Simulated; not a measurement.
# Se4GeHgCu2, PBE: a self-consistent calculation at fixed positions

Program: an electronic-structure code (development build), plane waves with its own PAW datasets. The cell is a slab in vacuum. It was generated, and needn't be a real material.

## Input

Lengths are in Å, energies in eV and positions fractional. Keys for the starting density, mixing and convergence are left out.

```yaml
crystal:
  lattice:
    - [6.958315, 0.0, 0.0]
    - [2.52221, -5.340884, 0.0]
    - [0.0, 0.0, 17.705239]
  atoms:
    - { symbol: Se, position: [0.054846, 0.285616, 0.219923] }
    - { symbol: Se, position: [0.672488, 0.917989, 0.272792] }
    - { symbol: Se, position: [0.882052, 0.791971, 0.039964] }
    - { symbol: Se, position: [0.467264, 0.503091, 0.135492] }
    - { symbol: Ge, position: [0.382633, 0.330701, 0.237318] }
    - { symbol: Hg, position: [0.15965, 0.933936, 0.075237] }
    - { symbol: Cu, position: [0.539169, 0.253498, 0.027335] }
    - { symbol: Cu, position: [0.767716, 0.617613, 0.167232] }
kpoints:
  mp_grid: { grid: [3, 4, 1], shift: [0.0, 0.5, 0.0] }
magnetization:
  spin_polarized: false
scf:
  occupations: { method: fermi_dirac }
  lower_state_search: "off"
hamiltonian:
  pseudopotentials: { kind: paw }
  xc: pbe
basis:
  ecutwfc: 420
```

## Result

- Free energy: -53232.7863 eV per cell, -6654.0983 eV per atom (its zero depends on the PAW datasets)
- Energy extrapolated to zero smearing: -53232.7289 eV per cell
- Valence electrons: 136
- k-points at the start of the run: 6
- Spin: not polarised

Electrons near each atom are the smooth valence density's integral over a sphere (radii in Å: Se 1.40, Ge 1.40, Hg 1.40, Cu 1.40). The spheres may overlap, only waves up to 11 Å⁻¹ are summed, and the values aren't ionic charges.

| Atom | Electrons |
|---|---|
| Se 1 | 14.91 |
| Se 2 | 14.84 |
| Se 3 | 14.86 |
| Se 4 | 15.13 |
| Ge 5 | 12.87 |
| Hg 6 | 18.51 |
| Cu 7 | 18.12 |
| Cu 8 | 18.40 |

Long-wave Fourier components of the smooth valence density, as its integral over the cell times exp(-iG·r), in electrons:

| h k l | d, Å | Re | Im |
|---|---|---|---|
| 0 0 1 | 17.705 | 72.8 | -89.2 |
| 0 0 2 | 8.853 | -11.5 | -62.9 |
| 1 0 0 | 6.292 | -11.4 | 13.4 |
| 1 0 1 | 5.929 | 5.39 | 11.3 |
| 1 0 -1 | 5.929 | -12.4 | -3.46 |
| 0 0 3 | 5.902 | -5.77 | -6.38 |
| 1 1 0 | 5.353 | -9.12 | 18.4 |
| 0 1 0 | 5.341 | -4.53 | -2.18 |
| 1 0 2 | 5.129 | 2.21 | -3.85 |
| 1 0 -2 | 5.129 | 2.44 | -3.77 |
| 1 1 1 | 5.124 | 14.5 | 30.7 |
| 1 1 -1 | 5.124 | 11.9 | -3.21 |
| 0 1 1 | 5.113 | -4.61 | 14.0 |
| 0 1 -1 | 5.113 | 1.84 | -6.57 |

This state isn't known to be the ground state.
